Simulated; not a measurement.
# Pb2IPt4, PBE: a self-consistent calculation at fixed positions

Program: an electronic-structure code (development build), plane waves with its own PAW datasets. The cell is a crystal's, with a point defect. It was generated, and needn't be a real material.

## Input

Lengths are in Å, energies in eV and positions fractional. Keys for the starting density, mixing and convergence are left out.

```yaml
crystal:
  lattice:
    - [3.962859, -0.039766, -0.180309]
    - [-0.039766, 4.001111, 0.05636]
    - [-0.441412, 0.137974, 9.714303]
  atoms:
    - { symbol: Pb, position: [0.493644, 0.497373, 0.738148] }
    - { symbol: Pb, position: [0.518391, 0.499697, 0.255627] }
    - { symbol: I, position: [0.996655, 0.017956, 0.496806] }
    - { symbol: Pt, position: [0.518626, 0.994331, 0.853561] }
    - { symbol: Pt, position: [0.971894, 0.473319, 0.865563] }
    - { symbol: Pt, position: [0.468299, 0.008866, 0.138002] }
    - { symbol: Pt, position: [0.993441, 0.500448, 0.162626] }
kpoints:
  mp_grid: { grid: [5, 5, 2], shift: [0.0, 0.0, 0.5] }
magnetization:
  spin_polarized: false
scf:
  occupations: { method: fermi_dirac }
  lower_state_search: "off"
hamiltonian:
  pseudopotentials: { kind: paw }
  xc: pbe
total_charge: -1
basis:
  ecutwfc: 420
```

## Result

- Free energy: -81389.2607 eV per cell, -11627.0372 eV per atom (its zero depends on the PAW datasets)
- Energy extrapolated to zero smearing: -81389.2118 eV per cell
- Valence electrons: 118
- k-points at the start of the run: 25
- Spin: not polarised

Electrons near each atom are the smooth valence density's integral over a sphere (radii in Å: Pb 1.40, I 1.40, Pt 1.40). The spheres may overlap, only waves up to 11 Å⁻¹ are summed, and the values aren't ionic charges.

| Atom | Electrons |
|---|---|
| Pb 1 | 13.25 |
| Pb 2 | 13.55 |
| I 3 | 15.18 |
| Pt 4 | 17.59 |
| Pt 5 | 17.55 |
| Pt 6 | 17.53 |
| Pt 7 | 17.85 |

Long-wave Fourier components of the smooth valence density, as its integral over the cell times exp(-iG·r), in electrons:

| h k l | d, Å | Re | Im |
|---|---|---|---|
| 0 0 1 | 9.681 | 24.2 | -1.57 |
| 0 0 2 | 4.841 | -22.3 | 0.89 |
| 0 1 0 | 3.999 | -6.31 | -4.04 |
| 1 0 0 | 3.950 | -6.12 | 2.80 |
| 1 0 -1 | 3.779 | -8.81 | 3.19 |
| 0 1 1 | 3.732 | -9.06 | 1.46 |
| 0 1 -1 | 3.662 | -10.6 | -1.90 |
| 1 0 1 | 3.547 | -14.2 | -1.48 |
| 0 0 3 | 3.227 | -50.0 | 3.62 |
| 1 0 -2 | 3.206 | 30.0 | -3.02 |
| 0 1 2 | 3.125 | 28.4 | -1.06 |
| 0 1 -2 | 3.043 | 25.9 | -0.58 |
| 1 0 2 | 2.933 | 17.9 | 1.28 |
| 1 -1 0 | 2.836 | -17.3 | -0.99 |

This state isn't known to be the ground state.
